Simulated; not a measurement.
# Sr2MgO6Si2, PBEsol: a self-consistent calculation at fixed positions

Program: an electronic-structure code (development build), plane waves with its own PAW datasets. The cell is a known structure type with other elements put in, at an estimated volume. It was generated, and needn't be a real material.

## Input

Lengths are in Å, energies in eV and positions fractional. Keys for the starting density, mixing and convergence are left out.

```yaml
crystal:
  lattice:
    - [0.0, 5.318612, 0.0]
    - [4.663929, -2.659306, 0.0]
    - [3.021253, 0.0, -5.520492]
  atoms:
    - { symbol: Sr, position: [0.2895, 0.579, 0.183] }
    - { symbol: Sr, position: [0.7105, 0.421, 0.817] }
    - { symbol: Mg, position: [0.5, 0.0, 0.5] }
    - { symbol: O, position: [0.7427, 0.9546, 0.7681] }
    - { symbol: O, position: [0.7881, 0.0454, 0.2319] }
    - { symbol: O, position: [0.2573, 0.0454, 0.2319] }
    - { symbol: O, position: [0.2119, 0.9546, 0.7681] }
    - { symbol: O, position: [0.2305, 0.461, 0.666] }
    - { symbol: O, position: [0.7695, 0.539, 0.334] }
    - { symbol: Si, position: [0.065, 0.13, 0.738] }
    - { symbol: Si, position: [0.935, 0.87, 0.262] }
kpoints:
  mp_grid: { grid: [4, 5, 3], shift: [0.0, 0.0, 0.0] }
magnetization:
  spin_polarized: false
scf:
  occupations: { method: tetrahedron }
  lower_state_search: "off"
hamiltonian:
  pseudopotentials: { kind: paw }
  xc: pbesol
basis:
  ecutwfc: 420
```

## Result

- Free energy: -13510.7457 eV per cell, -1228.2496 eV per atom (its zero depends on the PAW datasets)
- Valence electrons: 74
- k-points at the start of the run: 31
- Spin: not polarised

Electrons near each atom are the smooth valence density's integral over a sphere (radii in Å: Sr 1.40, Mg 1.40, O 0.95, Si 1.40). The spheres may overlap, only waves up to 11 Å⁻¹ are summed, and the values aren't ionic charges.

| Atom | Electrons |
|---|---|
| Sr 1 | 8.07 |
| Sr 2 | 8.07 |
| Mg 3 | 9.34 |
| O 4 | 5.95 |
| O 5 | 5.95 |
| O 6 | 5.95 |
| O 7 | 5.95 |
| O 8 | 6.00 |
| O 9 | 6.00 |
| Si 10 | 9.58 |
| Si 11 | 9.58 |

Long-wave Fourier components of the smooth valence density, as its integral over the cell times exp(-iG·r), in electrons:

| h k l | d, Å | Re | Im |
|---|---|---|---|
| 0 0 1 | 5.521 | -6.02 | 0.00 |
| 0 1 1 | 4.470 | -0.41 | 0.00 |
| 1 0 0 | 4.459 | -4.04 | 0.00 |
| 1 -1 0 | 4.459 | -4.04 | 0.00 |
| 0 1 0 | 4.091 | 9.70 | 0.00 |
| 1 0 1 | 4.021 | 5.24 | 0.00 |
| 1 -1 -1 | 4.021 | 5.24 | 0.00 |
| 1 0 -1 | 3.096 | 5.64 | 0.00 |
| 1 -1 1 | 3.096 | 5.64 | 0.00 |
| 0 1 2 | 3.072 | -1.33 | 0.00 |
| 0 0 2 | 2.760 | -21.2 | 0.00 |
| 0 1 -1 | 2.721 | -5.43 | 0.00 |
| 1 1 1 | 2.684 | 9.94 | 0.00 |
| 1 -2 -1 | 2.684 | 9.94 | 0.00 |

This state isn't known to be the ground state.
